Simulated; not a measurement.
# Ti2O4, a composed functional: a self-consistent calculation at fixed positions

Program: an electronic-structure code (development build), plane waves with its own PAW datasets. The cell is a known structure type with other elements put in, then strained and with its atoms displaced. It was generated, and needn't be a real material.

## Input

Lengths are in Å, energies in eV and positions fractional. Keys for the starting density, mixing and convergence are left out.

```yaml
crystal:
  lattice:
    - [4.85466, 0.015675, -3.1e-05]
    - [0.015675, 4.836761, -0.01312]
    - [-1.9e-05, -0.008207, 3.059706]
  atoms:
    - { symbol: Ti, position: [0.008586, 0.001899, 0.977386] }
    - { symbol: Ti, position: [0.511338, 0.516422, 0.539153] }
    - { symbol: O, position: [0.297059, 0.324591, 0.974043] }
    - { symbol: O, position: [0.222431, 0.792934, 0.503084] }
    - { symbol: O, position: [0.706045, 0.723168, 0.011679] }
    - { symbol: O, position: [0.81938, 0.205766, 0.49525] }
kpoints:
  mp_grid: { grid: [4, 4, 6], shift: [0.0, 0.5, 0.5] }
magnetization:
  spin_polarized: false
scf:
  occupations: { method: cold, width: 0.1594 }
  lower_state_search: "off"
hamiltonian:
  pseudopotentials: { kind: paw }
  xc: { exchange: r2scan, correlation: pbe }
basis:
  ecutwfc: 500
```

## Result

- Free energy: -7291.2720 eV per cell, -1215.2120 eV per atom (its zero depends on the PAW datasets)
- Energy extrapolated to zero smearing: -7291.2720 eV per cell
- Valence electrons: 48
- k-points at the start of the run: 48
- Spin: not polarised

Electrons near each atom are the smooth valence density's integral over a sphere (radii in Å: Ti 1.40, O 0.95). The spheres may overlap, only waves up to 11 Å⁻¹ are summed, and the values aren't ionic charges.

| Atom | Electrons |
|---|---|
| Ti 1 | 11.10 |
| Ti 2 | 11.28 |
| O 3 | 5.69 |
| O 4 | 5.72 |
| O 5 | 5.72 |
| O 6 | 5.70 |

Long-wave Fourier components of the smooth valence density, as its integral over the cell times exp(-iG·r), in electrons:

| h k l | d, Å | Re | Im |
|---|---|---|---|
| 1 0 0 | 4.855 | 0.17 | -0.25 |
| 0 1 0 | 4.837 | -0.39 | 1.37 |
| 1 1 0 | 3.438 | 17.0 | -1.78 |
| 1 -1 0 | 3.415 | 16.9 | 2.42 |
| 0 0 1 | 3.060 | 0.06 | 3.18 |
| 0 1 -1 | 2.592 | 6.97 | 0.61 |
| 1 0 1 | 2.588 | 8.58 | -1.15 |
| 1 0 -1 | 2.588 | 6.46 | 0.45 |
| 0 1 1 | 2.579 | 8.04 | -1.19 |
| 2 0 0 | 2.427 | -0.67 | 0.30 |
| 0 2 0 | 2.418 | -0.62 | 0.37 |
| 1 1 -1 | 2.290 | -12.5 | 0.49 |
| 1 -1 1 | 2.283 | 13.1 | 2.24 |
| 1 1 1 | 2.281 | -13.0 | 4.30 |

This state isn't known to be the ground state.
